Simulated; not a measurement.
# SeH2, LDA: a self-consistent calculation at fixed positions

Program: an electronic-structure code (development build), plane waves with its own PAW datasets. The system is an isolated atom, molecule or cluster in a periodic box.

## Input

Lengths are in Å, energies in eV and positions fractional. Keys for the starting density, mixing and convergence are left out.

```yaml
crystal:
  lattice:
    - [8.682734, 0.0, 0.0]
    - [0.0, 8.655553, 0.0]
    - [0.0, 0.0, 8.881716]
  atoms:
    - { symbol: Se, position: [0.531740968, 0.568494372, 0.546203904] }
    - { symbol: H, position: [0.569845202, 0.431505628, 0.57948221] }
    - { symbol: H, position: [0.430154798, 0.546084116, 0.42051779] }
kpoints:
  mp_grid: { grid: [1, 1, 1], shift: [0.0, 0.0, 0.0] }
magnetization:
  spin_polarized: false
scf:
  occupations: { method: fermi_dirac }
  lower_state_search: "off"
hamiltonian:
  pseudopotentials: { kind: paw }
  xc: lda
basis:
  ecutwfc: 420
```

## Result

- Free energy: -5413.1405 eV per cell, -1804.3802 eV per atom (its zero depends on the PAW datasets)
- Energy extrapolated to zero smearing: -5413.1405 eV per cell
- Valence electrons: 18
- k-points at the start of the run: 1
- Spin: not polarised

Electrons near each atom are the smooth valence density's integral over a sphere (radii in Å: Se 1.40, H 0.66). The spheres may overlap, only waves up to 11 Å⁻¹ are summed, and the values aren't ionic charges.

| Atom | Electrons |
|---|---|
| Se 1 | 15.53 |
| H 2 | 0.90 |
| H 3 | 0.70 |

Long-wave Fourier components of the smooth valence density, as its integral over the cell times exp(-iG·r), in electrons:

| h k l | d, Å | Re | Im |
|---|---|---|---|
| 0 0 1 | 8.882 | -16.2 | 4.39 |
| 1 0 0 | 8.683 | -16.5 | 3.02 |
| 0 1 0 | 8.656 | -15.5 | 6.28 |
| 1 0 1 | 6.209 | 13.9 | -6.88 |
| 1 0 -1 | 6.209 | 16.0 | 1.31 |
| 0 1 1 | 6.199 | 12.5 | -9.47 |
| 0 1 -1 | 6.199 | 15.5 | -1.96 |
| 1 1 0 | 6.130 | 13.3 | -8.40 |
| 1 -1 0 | 6.130 | 15.3 | 3.25 |
| 1 1 1 | 5.045 | -9.71 | 10.9 |
| 1 1 -1 | 5.045 | -14.3 | 4.46 |
| 1 -1 1 | 5.045 | -14.4 | 0.86 |
| 1 -1 -1 | 5.045 | -13.4 | -6.72 |
| 0 0 2 | 4.441 | 11.9 | -7.27 |

This state isn't known to be the ground state.
